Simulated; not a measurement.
# PLu, PBE: a self-consistent calculation at fixed positions

Program: an electronic-structure code (development build), plane waves with its own PAW datasets. The cell is a known structure type with other elements put in, at an estimated volume. It was generated, and needn't be a real material.

## Input

Lengths are in Å, energies in eV and positions fractional. Keys for the starting density, mixing and convergence are left out.

```yaml
crystal:
  lattice:
    - [0.0, 2.844299, 2.844299]
    - [2.844299, 0.0, 2.844299]
    - [2.844299, 2.844299, 0.0]
  atoms:
    - { symbol: P, position: [0.5, 0.5, 0.5], spin: 0.5 }
    - { symbol: Lu, position: [0.0, 0.0, 0.0], spin: 0.5 }
kpoints:
  mp_grid: { grid: [6, 6, 6], shift: [0.0, 0.0, 0.0] }
magnetization:
  spin_polarized: true
scf:
  occupations: { method: fermi_dirac, width: 0.023 }
hamiltonian:
  pseudopotentials: { kind: paw }
  xc: pbe
basis:
  ecutwfc: 420
total_charge: 1.0
```

## Result

- Free energy: -15501.5753 eV per cell, -7750.7877 eV per atom (its zero depends on the PAW datasets)
- Energy extrapolated to zero smearing: -15501.5746 eV per cell
- Valence electrons: 29
- k-points at the start of the run: 16
- Spin: collinear, with every site's spin moment under 0.01 μB

Electrons near each atom are the smooth valence density's integral over a sphere (radii in Å: P 1.39, Lu 1.40). The spheres may overlap, only waves up to 11 Å⁻¹ are summed, and the values aren't ionic charges.

| Atom | Electrons |
|---|---|
| P 1 | 4.18 |
| Lu 2 | 22.56 |

Long-wave Fourier components of the smooth valence density, as its integral over the cell times exp(-iG·r), in electrons:

| h k l | d, Å | Re | Im |
|---|---|---|---|
| 0 0 1 | 3.284 | 15.9 | 0.00 |
| 0 1 0 | 3.284 | 15.9 | 0.00 |
| 1 0 0 | 3.284 | 15.9 | 0.00 |
| 1 1 1 | 3.284 | 15.9 | 0.00 |
| 0 1 1 | 2.844 | 18.1 | 0.00 |
| 1 0 1 | 2.844 | 18.1 | 0.00 |
| 1 1 0 | 2.844 | 18.1 | 0.00 |
| 0 1 -1 | 2.011 | 12.9 | 0.00 |
| 1 0 -1 | 2.011 | 12.9 | 0.00 |
| 1 1 2 | 2.011 | 12.9 | 0.00 |
| 1 -1 0 | 2.011 | 12.9 | 0.00 |
| 1 2 1 | 2.011 | 12.9 | 0.00 |
| 2 1 1 | 2.011 | 12.9 | 0.00 |
| 0 1 2 | 1.715 | 10.6 | 0.00 |

This state isn't known to be the ground state.
